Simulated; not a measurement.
# CrSe2Cu, PBE: a self-consistent calculation at fixed positions

Program: an electronic-structure code (development build), plane waves with its own PAW datasets. The cell is a crystal's, with a point defect. It was generated, and needn't be a real material.

## Input

Lengths are in Å, energies in eV and positions fractional. Keys for the starting density, mixing and convergence are left out.

```yaml
crystal:
  lattice:
    - [3.691913, -0.056815, -0.09316]
    - [-1.89516, 3.296194, -0.067003]
    - [-2.026553, 0.886507, 6.479457]
  atoms:
    - { symbol: Cr, position: [0.997742, 0.986155, 0.001887] }
    - { symbol: Se, position: [0.123431, 0.863698, 0.398533] }
    - { symbol: Se, position: [0.748231, 0.26196, 0.229682] }
    - { symbol: Cu, position: [0.252313, 0.759902, 0.771327] }
kpoints:
  mp_grid: { grid: [6, 6, 3], shift: [0.0, 0.5, 0.0] }
magnetization:
  spin_polarized: false
scf:
  occupations: { method: fermi_dirac }
  lower_state_search: "off"
hamiltonian:
  pseudopotentials: { kind: paw }
  xc: pbe
basis:
  ecutwfc: 420
```

## Result

- Free energy: -20936.6051 eV per cell, -5234.1513 eV per atom (its zero depends on the PAW datasets)
- Energy extrapolated to zero smearing: -20936.5087 eV per cell
- Valence electrons: 65
- k-points at the start of the run: 54
- Spin: not polarised

Electrons near each atom are the smooth valence density's integral over a sphere (radii in Å: Cr 1.40, Se 1.40, Cu 1.40). The spheres may overlap, only waves up to 11 Å⁻¹ are summed, and the values aren't ionic charges.

| Atom | Electrons |
|---|---|
| Cr 1 | 13.22 |
| Se 2 | 15.28 |
| Se 3 | 15.31 |
| Cu 4 | 18.37 |

Long-wave Fourier components of the smooth valence density, as the integral over the cell of the density times exp(-iG·r), in electrons:

| h k l | d, Å | Re | Im |
|---|---|---|---|
| 0 0 1 | 6.452 | 5.26 | -5.46 |
| 0 1 0 | 3.253 | 17.3 | 13.1 |
| 0 0 2 | 3.226 | -12.3 | 11.7 |
| 1 -1 -1 | 3.216 | 13.8 | 11.5 |
| 1 0 0 | 3.084 | 17.0 | -11.3 |
| 1 0 -1 | 3.081 | -17.7 | 10.6 |
| 1 -1 0 | 3.076 | -16.8 | -13.3 |
| 0 1 1 | 3.025 | -16.6 | -7.89 |
| 0 1 -1 | 2.798 | 22.9 | -2.37 |
| 1 -1 -2 | 2.715 | 21.9 | -0.09 |
| 1 0 1 | 2.557 | 21.5 | 0.54 |
| 1 0 -2 | 2.552 | -1.85 | -4.63 |
| 1 -1 1 | 2.479 | -0.26 | 3.30 |
| 0 1 2 | 2.410 | -2.93 | 5.17 |

This state isn't known to be the ground state. Spin polarisation was switched off, and a magnetic state may lie much lower.
